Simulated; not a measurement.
# Ag5Ba2LaS6, PBE: a self-consistent calculation at fixed positions

Program: an electronic-structure code (development build), plane waves with its own PAW datasets. The cell is a slab in vacuum. It was generated, and needn't be a real material.

## Input

Lengths are in Å, energies in eV and positions fractional. Keys for the starting density, mixing and convergence are left out.

```yaml
crystal:
  lattice:
    - [11.254675, 0.0, 0.0]
    - [-0.037702, 4.375158, 0.0]
    - [0.0, 0.0, 14.23883]
  atoms:
    - { symbol: Ag, position: [0.778048, 0.676011, 0.308353] }
    - { symbol: Ag, position: [0.289097, 0.694595, 0.267438] }
    - { symbol: Ag, position: [0.032663, 0.675701, 0.287432] }
    - { symbol: Ba, position: [0.295408, 0.177747, 0.051569] }
    - { symbol: Ba, position: [0.712597, 0.710105, 0.042419] }
    - { symbol: La, position: [0.532258, 0.185155, 0.290217] }
    - { symbol: S, position: [0.950405, 0.691197, 0.436771] }
    - { symbol: S, position: [0.115042, 0.687301, 0.13166] }
    - { symbol: S, position: [0.600012, 0.668444, 0.423198] }
    - { symbol: S, position: [0.4679, 0.692077, 0.160419] }
    - { symbol: Ag, position: [0.988291, 0.186374, 0.1425] }
    - { symbol: Ag, position: [0.083049, 0.177091, 0.431923] }
    - { symbol: S, position: [0.768201, 0.20706, 0.202897] }
    - { symbol: S, position: [0.299133, 0.181862, 0.371556] }
kpoints:
  mp_grid: { grid: [2, 4, 1], shift: [0.0, 0.5, 0.0] }
magnetization:
  spin_polarized: false
scf:
  occupations: { method: fermi_dirac }
  lower_state_search: "off"
hamiltonian:
  pseudopotentials: { kind: paw }
  xc: pbe
basis:
  ecutwfc: 420
```

## Result

- Free energy: -61523.3156 eV per cell, -4394.5225 eV per atom (its zero depends on the PAW datasets)
- Energy extrapolated to zero smearing: -61523.2177 eV per cell
- Valence electrons: 162
- k-points at the start of the run: 4
- Spin: not polarised

Electrons near each atom are the smooth valence density's integral over a sphere (radii in Å: Ag 1.40, Ba 1.40, La 1.40, S 1.32). The spheres may overlap, only waves up to 11 Å⁻¹ are summed, and the values aren't ionic charges.

| Atom | Electrons |
|---|---|
| Ag 1 | 18.01 |
| Ag 2 | 18.03 |
| Ag 3 | 18.18 |
| Ba 4 | 7.32 |
| Ba 5 | 7.31 |
| La 6 | 8.16 |
| S 7 | 5.23 |
| S 8 | 5.33 |
| S 9 | 5.16 |
| S 10 | 5.34 |
| Ag 11 | 17.96 |
| Ag 12 | 17.92 |
| S 13 | 5.29 |
| S 14 | 5.21 |

Long-wave Fourier components of the smooth valence density, as its integral over the cell times exp(-iG·r), in electrons:

| h k l | d, Å | Re | Im |
|---|---|---|---|
| 0 0 1 | 14.239 | -9.32 | -116 |
| 1 0 0 | 11.254 | 34.8 | -8.65 |
| 1 0 1 | 8.829 | -14.8 | -20.9 |
| 1 0 -1 | 8.829 | -3.42 | 26.6 |
| 0 0 2 | 7.119 | -33.3 | 15.1 |
| 1 0 2 | 6.017 | -0.72 | -0.06 |
| 1 0 -2 | 6.017 | -0.74 | -0.75 |
| 2 0 0 | 5.627 | 7.09 | -8.35 |
| 2 0 1 | 5.233 | -6.72 | 7.62 |
| 2 0 -1 | 5.233 | -7.12 | 16.1 |
| 0 0 3 | 4.746 | 13.0 | -4.48 |
| 2 0 2 | 4.415 | 13.7 | -22.7 |
| 2 0 -2 | 4.415 | -3.93 | -5.85 |
| 0 1 0 | 4.375 | -6.47 | 16.0 |

This state isn't known to be the ground state.
